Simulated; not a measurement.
# Ga2CdS4, PBE: a self-consistent calculation at fixed positions

Program: an electronic-structure code (development build), plane waves with its own PAW datasets. The cell is a slab in vacuum. It was generated, and needn't be a real material.

## Input

Lengths are in Å, energies in eV and positions fractional. Keys for the starting density, mixing and convergence are left out.

```yaml
crystal:
  lattice:
    - [5.619651, 0.0, 0.0]
    - [-3.043398, 5.902015, 0.0]
    - [0.0, 0.0, 20.92687784]
  atoms:
    - { symbol: Ga, position: [0.622404, 0.246242, 0.4740763] }
    - { symbol: Ga, position: [0.924186, 0.83375, 0.54026607] }
    - { symbol: Cd, position: [0.205328, 0.423015, 0.59382379] }
    - { symbol: S, position: [0.435428, 0.300318, 0.40617621] }
    - { symbol: S, position: [0.709141, 0.907943, 0.45577282] }
    - { symbol: S, position: [0.03113, 0.523113, 0.49520402] }
    - { symbol: S, position: [0.355929, 0.113472, 0.57999722] }
kpoints:
  mp_grid: { grid: [4, 3, 1], shift: [0.5, 0.5, 0.0] }
magnetization:
  spin_polarized: false
scf:
  occupations: { method: fermi_dirac }
  lower_state_search: "off"
hamiltonian:
  pseudopotentials: { kind: paw }
  xc: pbe
efield:
  axis: 3
  dipole_correction: true
basis:
  ecutwfc: 420
```

## Result

- Free energy: -19427.9359 eV per cell, -2775.4194 eV per atom (its zero depends on the PAW datasets)
- Energy extrapolated to zero smearing: -19427.8560 eV per cell
- Valence electrons: 70
- k-points at the start of the run: 6
- Spin: not polarised

Electrons near each atom are the smooth valence density's integral over a sphere (radii in Å: Ga 1.40, Cd 1.40, S 1.32). The spheres may overlap, only waves up to 11 Å⁻¹ are summed, and the values aren't ionic charges.

| Atom | Electrons |
|---|---|
| Ga 1 | 12.64 |
| Ga 2 | 11.82 |
| Cd 3 | 18.60 |
| S 4 | 5.44 |
| S 5 | 5.10 |
| S 6 | 5.24 |
| S 7 | 5.20 |

Long-wave Fourier components of the smooth valence density, as the integral over the cell of the density times exp(-iG·r), in electrons:

| h k l | d, Å | Re | Im |
|---|---|---|---|
| 0 0 1 | 20.927 | -63.2 | 9.77 |
| 0 0 2 | 10.463 | 45.5 | -15.9 |
| 0 0 3 | 6.976 | -23.4 | 16.2 |
| 0 1 0 | 5.902 | -8.07 | -14.3 |
| 0 1 1 | 5.680 | 5.91 | 6.35 |
| 0 1 -1 | 5.680 | 6.03 | 17.4 |
| 0 0 4 | 5.232 | 4.05 | -11.1 |
| 1 -1 0 | 5.150 | 5.07 | -0.65 |
| 0 1 2 | 5.141 | 0.36 | 3.08 |
| 0 1 -2 | 5.141 | -1.63 | -14.4 |
| 1 -1 1 | 5.001 | -11.2 | 5.75 |
| 1 -1 -1 | 5.001 | 3.79 | -1.56 |
| 1 0 0 | 4.995 | 2.77 | -5.48 |
| 1 0 1 | 4.858 | 7.92 | 9.75 |

This state isn't known to be the ground state.
